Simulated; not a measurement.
# SbSiTe3, PBE: a self-consistent calculation at fixed positions

Program: an electronic-structure code (development build), plane waves with its own PAW datasets. The cell is a known structure type with other elements put in, then strained and with its atoms displaced. It was generated, and needn't be a real material.

## Input

Lengths are in Å, energies in eV and positions fractional. Keys for the starting density, mixing and convergence are left out.

```yaml
crystal:
  lattice:
    - [3.352357, 6.174194, -0.002182]
    - [-3.534196, 6.279179, -0.122085]
    - [0.120907, -0.072347, 7.023436]
  atoms:
    - { symbol: Sb, position: [0.307627, 0.335714, 0.557133] }
    - { symbol: Si, position: [0.978153, 0.022439, 0.322862] }
    - { symbol: Te, position: [0.015052, 0.692823, 0.229576] }
    - { symbol: Te, position: [0.280684, 0.028835, 0.211063] }
    - { symbol: Te, position: [0.634895, 0.354174, 0.244291] }
kpoints:
  mp_grid: { grid: [3, 3, 3], shift: [0.5, 0.5, 0.0] }
magnetization:
  spin_polarized: false
scf:
  occupations: { method: fermi_dirac }
  lower_state_search: "off"
hamiltonian:
  pseudopotentials: { kind: paw }
  xc: pbe
basis:
  ecutwfc: 420
```

## Result

- Free energy: -28057.3879 eV per cell, -5611.4776 eV per atom (its zero depends on the PAW datasets)
- Energy extrapolated to zero smearing: -28057.3187 eV per cell
- Valence electrons: 67
- k-points at the start of the run: 14
- Spin: not polarised

Electrons near each atom are the smooth valence density's integral over a sphere (radii in Å: Sb 1.40, Si 1.40, Te 1.40). The spheres may overlap, only waves up to 11 Å⁻¹ are summed, and the values aren't ionic charges.

| Atom | Electrons |
|---|---|
| Sb 1 | 12.77 |
| Si 2 | 3.71 |
| Te 3 | 14.12 |
| Te 4 | 14.13 |
| Te 5 | 14.05 |

Long-wave Fourier components of the smooth valence density, as its integral over the cell times exp(-iG·r), in electrons:

| h k l | d, Å | Re | Im |
|---|---|---|---|
| 0 0 1 | 7.019 | -8.04 | -40.5 |
| 1 1 0 | 6.224 | 0.05 | 11.5 |
| 0 1 0 | 6.098 | -3.38 | -11.8 |
| 1 0 0 | 5.949 | 0.23 | -15.9 |
| 1 1 -1 | 4.702 | 6.35 | -0.33 |
| 0 1 -1 | 4.697 | 4.03 | 14.1 |
| 1 1 1 | 4.612 | 3.00 | -18.9 |
| 1 0 1 | 4.584 | 3.92 | 1.92 |
| 0 1 1 | 4.515 | 9.34 | 5.82 |
| 1 0 -1 | 4.494 | 3.22 | 12.2 |
| 1 2 0 | 3.600 | -8.81 | -23.4 |
| 0 0 2 | 3.510 | -23.7 | -13.6 |
| 2 1 0 | 3.508 | -7.32 | 26.7 |
| 1 -1 0 | 3.441 | 4.32 | -28.0 |

This state isn't known to be the ground state.
